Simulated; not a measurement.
# Tl2Se4Al2, r2SCAN: a self-consistent calculation at fixed positions

Program: an electronic-structure code (development build), plane waves with its own PAW datasets. The cell is a slab in vacuum. It was generated, and needn't be a real material.

## Input

Lengths are in Å, energies in eV and positions fractional. Keys for the starting density, mixing and convergence are left out.

```yaml
crystal:
  lattice:
    - [6.564095, 0.0, 0.0]
    - [-1.996223, -10.120721, 0.0]
    - [0.0, 0.0, 19.55501668]
  atoms:
    - { symbol: Tl, position: [0.962641, 0.281622, 0.52878538] }
    - { symbol: Tl, position: [0.654704, 0.059005, 0.43857624] }
    - { symbol: Se, position: [0.344473, 0.824169, 0.54012931] }
    - { symbol: Se, position: [0.800532, 0.616877, 0.56532893] }
    - { symbol: Se, position: [0.328741, 0.555904, 0.43467107] }
    - { symbol: Se, position: [0.473535, 0.249095, 0.56058985] }
    - { symbol: Al, position: [0.715296, 0.58686, 0.44769713] }
    - { symbol: Al, position: [0.99196, 0.806822, 0.53070545] }
kpoints:
  mp_grid: { grid: [3, 2, 1], shift: [0.5, 0.0, 0.0] }
magnetization:
  spin_polarized: false
scf:
  occupations: { method: methfessel_paxton, width: 0.018 }
  lower_state_search: "off"
hamiltonian:
  pseudopotentials: { kind: paw }
  xc: r2scan
efield:
  axis: 3
  dipole_correction: true
basis:
  ecutwfc: 500
```

## Result

- Free energy: -45906.9624 eV per cell, -5738.3703 eV per atom (its zero depends on the PAW datasets)
- Energy extrapolated to zero smearing: -45906.9622 eV per cell
- Valence electrons: 96
- k-points at the start of the run: 4
- Spin: not polarised

Electrons near each atom are the smooth valence density's integral over a sphere (radii in Å: Tl 1.40, Se 1.40, Al 1.40). The spheres may overlap, only waves up to 11 Å⁻¹ are summed, and the values aren't ionic charges.

| Atom | Electrons |
|---|---|
| Tl 1 | 11.10 |
| Tl 2 | 11.10 |
| Se 3 | 14.87 |
| Se 4 | 15.12 |
| Se 5 | 14.77 |
| Se 6 | 14.69 |
| Al 7 | 1.79 |
| Al 8 | 2.10 |

Long-wave Fourier components of the smooth valence density, as its integral over the cell times exp(-iG·r), in electrons:

| h k l | d, Å | Re | Im |
|---|---|---|---|
| 0 0 1 | 19.555 | -89.0 | 7.05 |
| 0 1 0 | 10.121 | -11.5 | 1.47 |
| 0 0 2 | 9.777 | 69.7 | -13.4 |
| 0 1 1 | 8.988 | 10.9 | -1.90 |
| 0 1 -1 | 8.988 | 9.27 | -0.51 |
| 0 1 2 | 7.032 | -7.74 | 1.70 |
| 0 1 -2 | 7.032 | -4.98 | -0.72 |
| 0 0 3 | 6.518 | -43.2 | 18.4 |
| 1 0 0 | 6.440 | -19.3 | -0.29 |
| 1 0 1 | 6.117 | 14.2 | 2.43 |
| 1 0 -1 | 6.117 | 20.7 | -1.07 |
| 1 -1 0 | 5.983 | -15.5 | 1.43 |
| 1 -1 1 | 5.721 | 31.2 | -0.83 |
| 1 -1 -1 | 5.721 | -1.13 | -2.70 |

This state isn't known to be the ground state.
